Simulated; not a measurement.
# Cs4F8O2Te2, PBE: a self-consistent calculation at fixed positions

Program: an electronic-structure code (development build), plane waves with its own PAW datasets. The cell is a slab in vacuum. It was generated, and needn't be a real material.

## Input

Lengths are in Å, energies in eV and positions fractional. Keys for the starting density, mixing and convergence are left out.

```yaml
crystal:
  lattice:
    - [7.187812, 0.0, 0.0]
    - [0.198692, -8.290626, 0.0]
    - [0.0, 0.0, 14.455435]
  atoms:
    - { symbol: Cs, position: [0.74116, 0.925239, 0.075887] }
    - { symbol: Cs, position: [0.253769, 0.147934, 0.019547] }
    - { symbol: F, position: [0.93899, 0.444141, 0.31599] }
    - { symbol: F, position: [0.440628, 0.94168, 0.214413] }
    - { symbol: F, position: [0.041171, 0.07648, 0.403244] }
    - { symbol: F, position: [0.547922, 0.311156, 0.123775] }
    - { symbol: F, position: [0.041813, 0.936359, 0.216796] }
    - { symbol: F, position: [0.543792, 0.448153, 0.312262] }
    - { symbol: F, position: [0.948289, 0.306483, 0.122062] }
    - { symbol: F, position: [0.439435, 0.085662, 0.406351] }
    - { symbol: Cs, position: [0.738719, 0.782445, 0.369405] }
    - { symbol: Cs, position: [0.2459, 0.601453, 0.162171] }
    - { symbol: O, position: [0.751911, 0.574359, 0.167771] }
    - { symbol: O, position: [0.241198, 0.804839, 0.362682] }
    - { symbol: Te, position: [0.734217, 0.370193, 0.217013] }
    - { symbol: Te, position: [0.242023, 0.011077, 0.30818] }
kpoints:
  mp_grid: { grid: [3, 2, 1], shift: [0.5, 0.5, 0.0] }
magnetization:
  spin_polarized: false
scf:
  occupations: { method: fermi_dirac }
  lower_state_search: "off"
hamiltonian:
  pseudopotentials: { kind: paw }
  xc: pbe
basis:
  ecutwfc: 420
```

## Result

- Free energy: -44250.2238 eV per cell, -2765.6390 eV per atom (its zero depends on the PAW datasets)
- Energy extrapolated to zero smearing: -44250.2193 eV per cell
- Valence electrons: 136
- k-points at the start of the run: 3
- Spin: not polarised

Electrons near each atom are the smooth valence density's integral over a sphere (radii in Å: Cs 1.40, F 0.96, O 0.95, Te 1.40). The spheres may overlap, only waves up to 11 Å⁻¹ are summed, and the values aren't ionic charges.

| Atom | Electrons |
|---|---|
| Cs 1 | 6.67 |
| Cs 2 | 6.67 |
| F 3 | 6.65 |
| F 4 | 6.72 |
| F 5 | 6.67 |
| F 6 | 6.74 |
| F 7 | 6.71 |
| F 8 | 6.68 |
| F 9 | 6.69 |
| F 10 | 6.65 |
| Cs 11 | 6.68 |
| Cs 12 | 6.67 |
| O 13 | 5.68 |
| O 14 | 5.61 |
| Te 15 | 14.49 |
| Te 16 | 14.41 |

Long-wave Fourier components of the smooth valence density, as its integral over the cell times exp(-iG·r), in electrons:

| h k l | d, Å | Re | Im |
|---|---|---|---|
| 0 0 1 | 14.455 | 6.49 | -102 |
| 0 1 0 | 8.291 | 14.5 | -13.2 |
| 0 0 2 | 7.228 | -36.4 | 0.76 |
| 0 1 1 | 7.192 | -17.6 | -14.0 |
| 0 1 -1 | 7.192 | -4.13 | -6.01 |
| 1 0 0 | 7.186 | -0.85 | 0.01 |
| 1 0 1 | 6.435 | 2.07 | 10.2 |
| 1 0 -1 | 6.435 | -4.01 | 9.07 |
| 1 1 0 | 5.496 | 7.86 | -32.6 |
| 0 1 2 | 5.448 | 2.18 | 17.6 |
| 0 1 -2 | 5.448 | 20.2 | -22.5 |
| 1 -1 0 | 5.367 | -4.16 | -34.7 |
| 1 1 1 | 5.137 | -28.7 | -6.12 |
| 1 1 -1 | 5.137 | 28.0 | 20.2 |

This state isn't known to be the ground state.
